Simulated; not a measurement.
# IrAs6Ba, PBE: a self-consistent calculation at fixed positions

Program: an electronic-structure code (development build), plane waves with its own PAW datasets. The cell is a known structure type with other elements put in, then strained and with its atoms displaced. It was generated, and needn't be a real material.

## Input

Lengths are in Å, energies in eV and positions fractional. Keys for the starting density, mixing and convergence are left out.

```yaml
crystal:
  lattice:
    - [4.072281, 2.436219, 2.690973]
    - [-4.192853, 2.405934, 2.901296]
    - [-0.086513, -4.907024, 2.853203]
  atoms:
    - { symbol: Ir, position: [0.997403, 0.005927, 0.004725] }
    - { symbol: As, position: [0.247082, 0.329958, 0.938805] }
    - { symbol: As, position: [0.930392, 0.238708, 0.325636] }
    - { symbol: As, position: [0.315146, 0.928732, 0.237517] }
    - { symbol: As, position: [0.759704, 0.675607, 0.070786] }
    - { symbol: As, position: [0.07449, 0.761074, 0.674343] }
    - { symbol: As, position: [0.673681, 0.068124, 0.757031] }
    - { symbol: Ba, position: [0.487003, 0.504646, 0.503537] }
kpoints:
  mp_grid: { grid: [4, 3, 3], shift: [0.5, 0.0, 0.0] }
magnetization:
  spin_polarized: false
scf:
  occupations: { method: fermi_dirac }
  lower_state_search: "off"
hamiltonian:
  pseudopotentials: { kind: paw }
  xc: pbe
basis:
  ecutwfc: 420
```

## Result

- Free energy: -47017.3583 eV per cell, -5877.1698 eV per atom (its zero depends on the PAW datasets)
- Energy extrapolated to zero smearing: -47017.2499 eV per cell
- Valence electrons: 117
- k-points at the start of the run: 18
- Spin: not polarised

Electrons near each atom are the smooth valence density's integral over a sphere (radii in Å: Ir 1.40, As 1.40, Ba 1.40). The spheres may overlap, only waves up to 11 Å⁻¹ are summed, and the values aren't ionic charges.

| Atom | Electrons |
|---|---|
| Ir 1 | 17.33 |
| As 2 | 14.13 |
| As 3 | 14.14 |
| As 4 | 14.34 |
| As 5 | 14.12 |
| As 6 | 14.03 |
| As 7 | 14.24 |
| Ba 8 | 7.52 |

Long-wave Fourier components of the smooth valence density, as its integral over the cell times exp(-iG·r), in electrons:

| h k l | d, Å | Re | Im |
|---|---|---|---|
| 0 0 1 | 5.574 | 20.9 | -0.95 |
| 0 1 0 | 5.564 | 20.6 | 0.12 |
| 1 0 0 | 5.350 | 20.5 | -1.10 |
| 1 0 -1 | 4.217 | 11.2 | 1.76 |
| 0 1 -1 | 4.192 | 11.2 | -0.31 |
| 1 -1 0 | 4.129 | 11.3 | 0.90 |
| 0 1 1 | 3.725 | 5.10 | -0.71 |
| 1 1 0 | 3.632 | 7.19 | 0.61 |
| 1 0 1 | 3.581 | 4.81 | -1.44 |
| 1 -1 -1 | 3.380 | 26.9 | 1.26 |
| 1 1 -1 | 3.342 | 25.9 | 0.35 |
| 1 -1 1 | 3.259 | 26.0 | -1.48 |
| 1 1 1 | 2.812 | -50.7 | -0.17 |
| 0 0 2 | 2.787 | -4.98 | -2.12 |

This state isn't known to be the ground state.
